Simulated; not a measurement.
# Li2Cl8Gd2, PBE: a self-consistent calculation at fixed positions

Program: an electronic-structure code (development build), plane waves with its own PAW datasets. The cell is strained, with displaced atoms. It was generated, and needn't be a real material.

## Input

Lengths are in Å, energies in eV and positions fractional. Keys for the starting density, mixing and convergence are left out.

```yaml
crystal:
  lattice:
    - [0.058111, 6.459684, 0.022247]
    - [6.40691, 0.058111, 0.071574]
    - [3.159624, 3.236243, -6.47822]
  atoms:
    - { symbol: Li, position: [0.371269, 0.1236, 0.75142] }
    - { symbol: Li, position: [0.62631, 0.874446, 0.250433] }
    - { symbol: Cl, position: [0.877269, 0.671819, 0.080368] }
    - { symbol: Cl, position: [0.174629, 0.038117, 0.578515] }
    - { symbol: Cl, position: [0.534941, 0.242926, 0.091752] }
    - { symbol: Cl, position: [0.735538, 0.374361, 0.586098] }
    - { symbol: Cl, position: [0.132035, 0.330669, 0.904707] }
    - { symbol: Cl, position: [0.824201, 0.964944, 0.416388] }
    - { symbol: Cl, position: [0.460639, 0.775753, 0.90837] }
    - { symbol: Cl, position: [0.258323, 0.625473, 0.418015] }
    - { symbol: Gd, position: [0.875814, 0.629335, 0.751414] }
    - { symbol: Gd, position: [0.120027, 0.371518, 0.253546] }
kpoints:
  mp_grid: { grid: [3, 3, 3], shift: [0.5, 0.5, 0.5] }
magnetization:
  spin_polarized: false
scf:
  occupations: { method: fermi_dirac }
  lower_state_search: "off"
hamiltonian:
  pseudopotentials: { kind: paw }
  xc: pbe
basis:
  ecutwfc: 420
```

## Result

- Free energy: -27719.5857 eV per cell, -2309.9655 eV per atom (its zero depends on the PAW datasets)
- Energy extrapolated to zero smearing: -27718.7482 eV per cell
- Valence electrons: 98
- k-points at the start of the run: 14
- Spin: not polarised

Electrons near each atom are the smooth valence density's integral over a sphere (radii in Å: Li 1.40, Cl 1.28, Gd 1.40). The spheres may overlap, only waves up to 11 Å⁻¹ are summed, and the values aren't ionic charges.

| Atom | Electrons |
|---|---|
| Li 1 | 2.92 |
| Li 2 | 2.78 |
| Cl 3 | 6.27 |
| Cl 4 | 6.26 |
| Cl 5 | 6.25 |
| Cl 6 | 6.25 |
| Cl 7 | 6.26 |
| Cl 8 | 6.26 |
| Cl 9 | 6.25 |
| Cl 10 | 6.25 |
| Gd 11 | 15.69 |
| Gd 12 | 15.69 |

Long-wave Fourier components of the smooth valence density, as its integral over the cell times exp(-iG·r), in electrons:

| h k l | d, Å | Re | Im |
|---|---|---|---|
| 0 0 1 | 6.524 | -0.77 | 0.47 |
| 1 0 0 | 5.804 | 19.3 | -0.15 |
| 0 1 0 | 5.801 | -18.4 | -0.07 |
| 1 0 1 | 5.773 | -18.8 | 0.11 |
| 0 1 1 | 5.700 | -20.0 | 0.54 |
| 1 1 1 | 4.589 | -1.88 | -0.40 |
| 1 -1 0 | 4.508 | -0.25 | -0.35 |
| 1 1 0 | 3.791 | -27.1 | 0.08 |
| 1 -1 1 | 3.728 | 25.8 | -0.60 |
| 1 1 2 | 3.718 | 27.1 | -1.17 |
| 1 -1 -1 | 3.689 | -26.0 | -1.01 |
| 0 1 -1 | 3.636 | 6.30 | 0.53 |
| 1 0 -1 | 3.619 | 4.83 | 0.42 |
| 1 0 2 | 3.596 | -4.65 | 0.61 |

This state isn't known to be the ground state.
